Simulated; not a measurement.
# Rh2O4, PBEsol: a self-consistent calculation at fixed positions

Program: an electronic-structure code (development build), plane waves with its own PAW datasets. The cell is a known structure type with other elements put in, at an estimated volume. It was generated, and needn't be a real material.

## Input

Lengths are in Å, energies in eV and positions fractional. Keys for the starting density, mixing and convergence are left out.

```yaml
crystal:
  lattice:
    - [4.68953079, 0.0, 0.0]
    - [0.0, 4.68953079, 0.0]
    - [0.0, 0.0, 3.08267093]
  atoms:
    - { symbol: Rh, position: [0.0, 0.0, 0.0], spin: 5.0 }
    - { symbol: Rh, position: [0.5, 0.5, 0.5], spin: 5.0 }
    - { symbol: O, position: [0.304, 0.304, 0.0] }
    - { symbol: O, position: [0.696, 0.696, 0.0] }
    - { symbol: O, position: [0.804, 0.196, 0.5] }
    - { symbol: O, position: [0.196, 0.804, 0.5] }
kpoints:
  mp_grid: { grid: [4, 4, 6], shift: [0.0, 0.0, 0.0] }
magnetization:
  spin_polarized: true
scf:
  occupations: { method: gaussian, width: 0.0172 }
hamiltonian:
  pseudopotentials: { kind: paw }
  xc: pbesol
basis:
  ecutwfc: 420
```

## Result

- Free energy: -14915.5115 eV per cell, -2485.9186 eV per atom (its zero depends on the PAW datasets)
- Energy extrapolated to zero smearing: -14915.5111 eV per cell
- Valence electrons: 58
- k-points at the start of the run: 24
- Spin: collinear
- Total spin moment of the cell: about 0.0 μB

Electrons near each atom are the smooth valence density's integral over a sphere (radii in Å: Rh 1.40, O 0.95). The spheres may overlap, only waves up to 11 Å⁻¹ are summed, and the values aren't ionic charges. The spin moments are the program's own, from other spheres that don't overlap.

| Atom | Electrons | Spin moment, μB |
|---|---|---|
| Rh 1 | 16.62 | 0.01 |
| Rh 2 | 16.62 | 0.01 |
| O 3 | 5.60 | 0.01 |
| O 4 | 5.60 | 0.01 |
| O 5 | 5.60 | 0.01 |
| O 6 | 5.60 | 0.01 |

Long-wave Fourier components of the smooth valence density, as its integral over the cell times exp(-iG·r), in electrons:

| h k l | d, Å | Re | Im |
|---|---|---|---|
| 1 1 0 | 3.316 | 24.6 | 0.00 |
| 1 -1 0 | 3.316 | 24.6 | 0.00 |
| 0 1 1 | 2.576 | 13.1 | 0.00 |
| 0 1 -1 | 2.576 | 13.1 | 0.00 |
| 1 0 1 | 2.576 | 13.1 | 0.00 |
| 1 0 -1 | 2.576 | 13.1 | 0.00 |
| 0 2 0 | 2.345 | 5.46 | 0.00 |
| 2 0 0 | 2.345 | 5.46 | 0.00 |
| 1 1 1 | 2.258 | -12.2 | 0.00 |
| 1 1 -1 | 2.258 | -12.2 | 0.00 |
| 1 -1 1 | 2.258 | 12.2 | 0.00 |
| 1 -1 -1 | 2.258 | 12.2 | 0.00 |
| 1 2 0 | 2.097 | 7.48 | 0.00 |
| 1 -2 0 | 2.097 | -7.48 | 0.00 |

This state isn't known to be the ground state.
